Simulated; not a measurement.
# Pb8CdO3F4Cl4, PBEsol: a self-consistent calculation at fixed positions

Program: an electronic-structure code (development build), plane waves with its own PAW datasets. The cell is a crystal's, with a point defect. It was generated, and needn't be a real material.

## Input

Lengths are in Å, energies in eV and positions fractional. Keys for the starting density, mixing and convergence are left out.

```yaml
crystal:
  lattice:
    - [-11.720604, -0.002581, 0.003208]
    - [-0.001291, -5.854986, 0.000294]
    - [-0.001113, 2.927171, 6.416061]
  atoms:
    - { symbol: Pb, position: [0.393395, 0.903043, 0.294165] }
    - { symbol: Pb, position: [0.895633, 0.889256, 0.285066] }
    - { symbol: Pb, position: [0.114198, 0.401839, 0.288426] }
    - { symbol: Pb, position: [0.608376, 0.403404, 0.292577] }
    - { symbol: Pb, position: [0.386155, 0.621187, 0.706558] }
    - { symbol: Pb, position: [0.890492, 0.621304, 0.707301] }
    - { symbol: Pb, position: [0.116194, 0.104131, 0.706646] }
    - { symbol: Pb, position: [0.610424, 0.105673, 0.708012] }
    - { symbol: Cd, position: [0.002794, 0.252583, 0.494424] }
    - { symbol: O, position: [0.500747, 0.251236, 0.50614] }
    - { symbol: O, position: [0.99633, 0.746967, 0.496936] }
    - { symbol: O, position: [0.496715, 0.750402, 0.48733] }
    - { symbol: F, position: [0.247829, 0.24149, 0.499264] }
    - { symbol: F, position: [0.752704, 0.253377, 0.504328] }
    - { symbol: F, position: [0.251285, 0.748867, 0.510065] }
    - { symbol: F, position: [0.75002, 0.740898, 0.497667] }
    - { symbol: Cl, position: [0.384432, 0.242346, 0.999122] }
    - { symbol: Cl, position: [0.886968, 0.260803, 0.007902] }
    - { symbol: Cl, position: [0.111853, 0.769151, 0.004332] }
    - { symbol: Cl, position: [0.608623, 0.745109, 0.001443] }
kpoints:
  mp_grid: { grid: [2, 4, 3], shift: [0.5, 0.0, 0.0] }
magnetization:
  spin_polarized: false
scf:
  occupations: { method: cold, width: 0.0183 }
  lower_state_search: "off"
hamiltonian:
  pseudopotentials: { kind: paw }
  xc: pbesol
basis:
  ecutwfc: 420
```

## Result

- Free energy: -111353.2624 eV per cell, -5567.6631 eV per atom (its zero depends on the PAW datasets)
- Energy extrapolated to zero smearing: -111353.2625 eV per cell
- Valence electrons: 206
- k-points at the start of the run: 12
- Spin: not polarised

Electrons near each atom are the smooth valence density's integral over a sphere (radii in Å: Pb 1.40, Cd 1.40, O 0.95, F 0.96, Cl 1.28). The spheres may overlap, only waves up to 11 Å⁻¹ are summed, and the values aren't ionic charges.

| Atom | Electrons |
|---|---|
| Pb 1 | 11.86 |
| Pb 2 | 12.03 |
| Pb 3 | 12.03 |
| Pb 4 | 11.81 |
| Pb 5 | 11.81 |
| Pb 6 | 12.01 |
| Pb 7 | 11.99 |
| Pb 8 | 11.80 |
| Cd 9 | 19.60 |
| O 10 | 5.57 |
| O 11 | 5.58 |
| O 12 | 5.59 |
| F 13 | 6.65 |
| F 14 | 6.63 |
| F 15 | 6.65 |
| F 16 | 6.64 |
| Cl 17 | 6.13 |
| Cl 18 | 6.11 |
| Cl 19 | 6.12 |
| Cl 20 | 6.13 |

Long-wave Fourier components of the smooth valence density, as its integral over the cell times exp(-iG·r), in electrons:

| h k l | d, Å | Re | Im |
|---|---|---|---|
| 1 0 0 | 11.721 | 13.3 | -1.62 |
| 0 0 1 | 6.416 | -61.6 | -1.22 |
| 2 0 0 | 5.860 | 28.5 | -0.29 |
| 1 0 1 | 5.629 | -10.9 | -0.28 |
| 1 0 -1 | 5.627 | -11.9 | 1.52 |
| 0 1 0 | 5.327 | 0.70 | -9.48 |
| 0 1 -1 | 5.327 | 1.88 | 9.37 |
| 1 1 0 | 4.851 | -1.50 | -12.9 |
| 1 1 -1 | 4.850 | 1.73 | 11.0 |
| 1 -1 1 | 4.849 | 1.55 | -12.5 |
| 1 -1 0 | 4.848 | 0.31 | 8.76 |
| 2 0 1 | 4.328 | -7.75 | -3.07 |
| 2 0 -1 | 4.326 | -7.43 | 3.60 |
| 2 1 0 | 3.943 | -27.3 | -7.74 |

This state isn't known to be the ground state.
